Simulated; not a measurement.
# SbS4Cu3, r2SCAN: a self-consistent calculation at fixed positions

Program: an electronic-structure code (development build), plane waves with its own PAW datasets. The cell is strained, with displaced atoms. It was generated, and needn't be a real material.

## Input

Lengths are in Å, energies in eV and positions fractional. Keys for the starting density, mixing and convergence are left out.

```yaml
crystal:
  lattice:
    - [0.071612, 5.492005, -0.063305]
    - [5.497376, 0.071612, 0.03154]
    - [2.752954, 2.845114, -5.53917]
  atoms:
    - { symbol: Sb, position: [0.048918, 0.006804, 0.988628] }
    - { symbol: S, position: [0.388143, 0.3907, 0.713526] }
    - { symbol: S, position: [0.615329, 0.121082, 0.254218] }
    - { symbol: S, position: [0.891944, 0.888477, 0.753008] }
    - { symbol: S, position: [0.140286, 0.594409, 0.25697] }
    - { symbol: Cu, position: [0.768054, 0.247913, 0.4943] }
    - { symbol: Cu, position: [0.214717, 0.730305, 0.524137] }
    - { symbol: Cu, position: [0.498992, 0.508095, 0.986575] }
kpoints:
  mp_grid: { grid: [4, 4, 3], shift: [0.0, 0.5, 0.5] }
magnetization:
  spin_polarized: false
scf:
  occupations: { method: cold, width: 0.0657 }
  lower_state_search: "off"
hamiltonian:
  pseudopotentials: { kind: paw }
  xc: r2scan
basis:
  ecutwfc: 500
```

## Result

- Free energy: -30017.9366 eV per cell, -3752.2421 eV per atom (its zero depends on the PAW datasets)
- Energy extrapolated to zero smearing: -30017.9366 eV per cell
- Valence electrons: 96
- k-points at the start of the run: 24
- Spin: not polarised

Electrons near each atom are the smooth valence density's integral over a sphere (radii in Å: Sb 1.40, S 1.32, Cu 1.40). The spheres may overlap, only waves up to 11 Å⁻¹ are summed, and the values aren't ionic charges.

| Atom | Electrons |
|---|---|
| Sb 1 | 13.15 |
| S 2 | 5.48 |
| S 3 | 5.29 |
| S 4 | 5.45 |
| S 5 | 5.42 |
| Cu 6 | 18.58 |
| Cu 7 | 18.65 |
| Cu 8 | 18.47 |

Long-wave Fourier components of the smooth valence density, as the integral over the cell of the density times exp(-iG·r), in electrons:

| h k l | d, Å | Re | Im |
|---|---|---|---|
| 0 0 1 | 5.522 | -6.25 | 4.18 |
| 1 0 1 | 4.962 | -7.66 | -2.80 |
| 0 1 0 | 4.944 | -7.61 | -0.30 |
| 0 1 1 | 4.897 | -6.37 | 0.93 |
| 1 0 0 | 4.871 | -0.60 | -3.85 |
| 1 1 1 | 3.936 | -5.66 | -3.30 |
| 1 -1 0 | 3.834 | -5.72 | -0.45 |
| 1 1 2 | 3.217 | 54.1 | -11.3 |
| 1 1 0 | 3.193 | 53.1 | 11.2 |
| 1 -1 1 | 3.186 | 54.0 | 9.49 |
| 1 -1 -1 | 3.114 | 51.2 | -13.0 |
| 1 0 2 | 3.091 | -7.08 | -2.79 |
| 0 1 -1 | 3.075 | -0.55 | 1.61 |
| 0 1 2 | 3.042 | -2.71 | 0.04 |

This state isn't known to be the ground state.
